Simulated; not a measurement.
# F6KRb2Bi, a composed functional: a self-consistent calculation at fixed positions

Program: an electronic-structure code (development build), plane waves with its own PAW datasets. The cell is disordered. It was generated, and needn't be a real material.

## Input

Lengths are in Å, energies in eV and positions fractional. Keys for the starting density, mixing and convergence are left out.

```yaml
crystal:
  lattice:
    - [6.661504, 1.405087, 1.183296]
    - [0.419836, 5.141919, -0.486394]
    - [0.991062, -0.02292, 6.554767]
  atoms:
    - { symbol: F, position: [0.444271, 0.868742, 0.469689] }
    - { symbol: F, position: [0.28189, 0.605485, 0.900011] }
    - { symbol: F, position: [0.018071, 0.146547, 0.083951] }
    - { symbol: F, position: [0.447678, 0.729347, 0.700342] }
    - { symbol: F, position: [0.199862, 0.885461, 0.370118] }
    - { symbol: F, position: [0.514961, 0.967338, 0.853976] }
    - { symbol: K, position: [0.139715, 0.339071, 0.657072] }
    - { symbol: Rb, position: [0.727837, 0.157251, 0.496394] }
    - { symbol: Rb, position: [0.600536, 0.536809, 0.070296] }
    - { symbol: Bi, position: [0.065702, 0.544188, 0.227966] }
kpoints:
  mp_grid: { grid: [3, 4, 3], shift: [0.5, 0.5, 0.0] }
magnetization:
  spin_polarized: false
scf:
  occupations: { method: gaussian, width: 0.0307 }
  lower_state_search: "off"
hamiltonian:
  pseudopotentials: { kind: paw }
  xc: { exchange: { b88: 0.54, pbe: 0.46 }, correlation: pbe }
basis:
  ecutwfc: 420
```

## Result

- Free energy: -25360.1009 eV per cell, -2536.0101 eV per atom (its zero depends on the PAW datasets)
- Energy extrapolated to zero smearing: -25360.0975 eV per cell
- Valence electrons: 84
- k-points at the start of the run: 18
- Spin: not polarised

Electrons near each atom are the smooth valence density's integral over a sphere (radii in Å: F 0.96, K 1.40, Rb 1.40, Bi 1.40). The spheres may overlap, only waves up to 11 Å⁻¹ are summed, and the values aren't ionic charges.

| Atom | Electrons |
|---|---|
| F 1 | 6.61 |
| F 2 | 6.63 |
| F 3 | 6.64 |
| F 4 | 6.57 |
| F 5 | 6.64 |
| F 6 | 6.61 |
| K 7 | 7.84 |
| Rb 8 | 7.48 |
| Rb 9 | 7.48 |
| Bi 10 | 12.67 |

Long-wave Fourier components of the smooth valence density, as its integral over the cell times exp(-iG·r), in electrons:

| h k l | d, Å | Re | Im |
|---|---|---|---|
| 1 0 0 | 6.248 | -2.48 | -17.1 |
| 0 0 1 | 6.192 | -0.93 | -3.38 |
| 1 0 1 | 5.448 | 3.81 | -19.2 |
| 0 1 0 | 4.915 | -3.36 | 8.91 |
| 1 1 0 | 4.610 | 1.05 | -11.5 |
| 0 1 -1 | 4.244 | -12.0 | -4.80 |
| 1 1 1 | 3.861 | 4.39 | -2.16 |
| 1 0 -1 | 3.787 | 1.06 | 19.2 |
| 1 1 -1 | 3.553 | -0.17 | 5.43 |
| 0 1 1 | 3.548 | -10.8 | 2.67 |
| 1 -1 1 | 3.469 | -3.79 | 3.55 |
| 1 -1 0 | 3.391 | -19.5 | 20.6 |
| 2 0 1 | 3.287 | -0.97 | -4.54 |
| 1 0 2 | 3.263 | -2.15 | -2.02 |

This state isn't known to be the ground state.
